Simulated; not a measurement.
# TlZr3, r2SCAN: a self-consistent calculation at fixed positions

Program: an electronic-structure code (development build), plane waves with its own PAW datasets. The cell is a known structure type with other elements put in, at an estimated volume. It was generated, and needn't be a real material.

## Input

Lengths are in Å, energies in eV and positions fractional. Keys for the starting density, mixing and convergence are left out.

```yaml
crystal:
  lattice:
    - [4.435536, 0.0, 0.0]
    - [0.0, 4.435536, 0.0]
    - [0.0, 0.0, 4.435536]
  atoms:
    - { symbol: Tl, position: [0.0, 0.0, 0.0] }
    - { symbol: Zr, position: [0.0, 0.5, 0.5] }
    - { symbol: Zr, position: [0.5, 0.0, 0.5] }
    - { symbol: Zr, position: [0.5, 0.5, 0.0] }
kpoints:
  mp_grid: { grid: [4, 4, 4], shift: [0.5, 0.5, 0.5] }
magnetization:
  spin_polarized: false
scf:
  occupations: { method: fermi_dirac, width: 0.0267 }
  lower_state_search: "off"
hamiltonian:
  pseudopotentials: { kind: paw }
  xc: r2scan
basis:
  ecutwfc: 500
```

## Result

- Free energy: -24044.3806 eV per cell, -6011.0951 eV per atom (its zero depends on the PAW datasets)
- Energy extrapolated to zero smearing: -24044.3805 eV per cell
- Valence electrons: 49
- k-points at the start of the run: 4
- Spin: not polarised

Electrons near each atom are the smooth valence density's integral over a sphere (radii in Å: Tl 1.40, Zr 1.40). The spheres may overlap, only waves up to 11 Å⁻¹ are summed, and the values aren't ionic charges.

| Atom | Electrons |
|---|---|
| Tl 1 | 11.59 |
| Zr 2 | 10.08 |
| Zr 3 | 10.08 |
| Zr 4 | 10.08 |

Long-wave Fourier components of the smooth valence density, as its integral over the cell times exp(-iG·r), in electrons:

| h k l | d, Å | Re | Im |
|---|---|---|---|
| 0 0 1 | 4.436 | 1.08 | 0.00 |
| 0 1 0 | 4.436 | 1.08 | 0.00 |
| 1 0 0 | 4.436 | 1.08 | 0.00 |
| 0 1 1 | 3.136 | 1.16 | 0.00 |
| 0 1 -1 | 3.136 | 1.16 | 0.00 |
| 1 0 1 | 3.136 | 1.16 | 0.00 |
| 1 0 -1 | 3.136 | 1.16 | 0.00 |
| 1 1 0 | 3.136 | 1.16 | 0.00 |
| 1 -1 0 | 3.136 | 1.16 | 0.00 |
| 1 1 1 | 2.561 | 20.0 | 0.00 |
| 1 1 -1 | 2.561 | 20.0 | 0.00 |
| 1 -1 1 | 2.561 | 20.0 | 0.00 |
| 1 -1 -1 | 2.561 | 20.0 | 0.00 |
| 0 0 2 | 2.218 | 16.0 | 0.00 |

This state isn't known to be the ground state.
